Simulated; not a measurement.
# Pr3InF, r2SCAN: a self-consistent calculation at fixed positions

Program: an electronic-structure code (development build), plane waves with its own PAW datasets. The cell is a crystal's, with a point defect. It was generated, and needn't be a real material.

## Input

Lengths are in Å, energies in eV and positions fractional. Keys for the starting density, mixing and convergence are left out.

```yaml
crystal:
  lattice:
    - [5.050728, 0.010522, 0.004614]
    - [0.010522, 5.009205, -0.013427]
    - [0.004614, -0.013427, 5.016364]
  atoms:
    - { symbol: Pr, position: [0.998157, 0.500844, 0.501785] }
    - { symbol: Pr, position: [0.497166, 0.974646, 0.524936] }
    - { symbol: Pr, position: [0.501571, 0.508342, 0.010583] }
    - { symbol: In, position: [0.978824, 0.979632, 0.998994] }
    - { symbol: F, position: [0.475802, 0.498687, 0.494231] }
kpoints:
  mp_grid: { grid: [4, 4, 4], shift: [0.0, 0.0, 0.0] }
magnetization:
  spin_polarized: false
scf:
  occupations: { method: cold, width: 0.1077 }
hamiltonian:
  pseudopotentials: { kind: paw }
  xc: r2scan
basis:
  ecutwfc: 500
```

## Result

- Free energy: -27266.8315 eV per cell, -5453.3663 eV per atom (its zero depends on the PAW datasets)
- Energy extrapolated to zero smearing: -27266.8167 eV per cell
- Valence electrons: 59
- k-points at the start of the run: 36
- Spin: not polarised

Electrons near each atom are the smooth valence density's integral over a sphere (radii in Å: Pr 1.40, In 1.40, F 0.96). The spheres may overlap, only waves up to 11 Å⁻¹ are summed, and the values aren't ionic charges.

| Atom | Electrons |
|---|---|
| Pr 1 | 10.49 |
| Pr 2 | 10.50 |
| Pr 3 | 10.50 |
| In 4 | 11.47 |
| F 5 | 6.79 |

Long-wave Fourier components of the smooth valence density, as its integral over the cell times exp(-iG·r), in electrons:

| h k l | d, Å | Re | Im |
|---|---|---|---|
| 1 0 0 | 5.051 | -4.97 | 0.50 |
| 0 0 1 | 5.016 | -4.83 | 0.79 |
| 0 1 0 | 5.009 | -5.12 | 3.35 |
| 1 1 0 | 3.564 | 7.25 | 1.45 |
| 1 0 1 | 3.562 | 7.29 | 1.86 |
| 1 0 -1 | 3.556 | 7.28 | 2.40 |
| 0 1 -1 | 3.554 | 7.76 | -1.33 |
| 1 -1 0 | 3.549 | 7.50 | 2.05 |
| 0 1 1 | 3.535 | 7.48 | 2.06 |
| 1 1 -1 | 2.909 | 17.5 | 3.08 |
| 1 -1 1 | 2.904 | 17.8 | -2.54 |
| 1 1 1 | 2.902 | 17.7 | 0.30 |
| 1 -1 -1 | 2.890 | 17.8 | 0.19 |
| 2 0 0 | 2.525 | 23.3 | 3.28 |

This state isn't known to be the ground state.
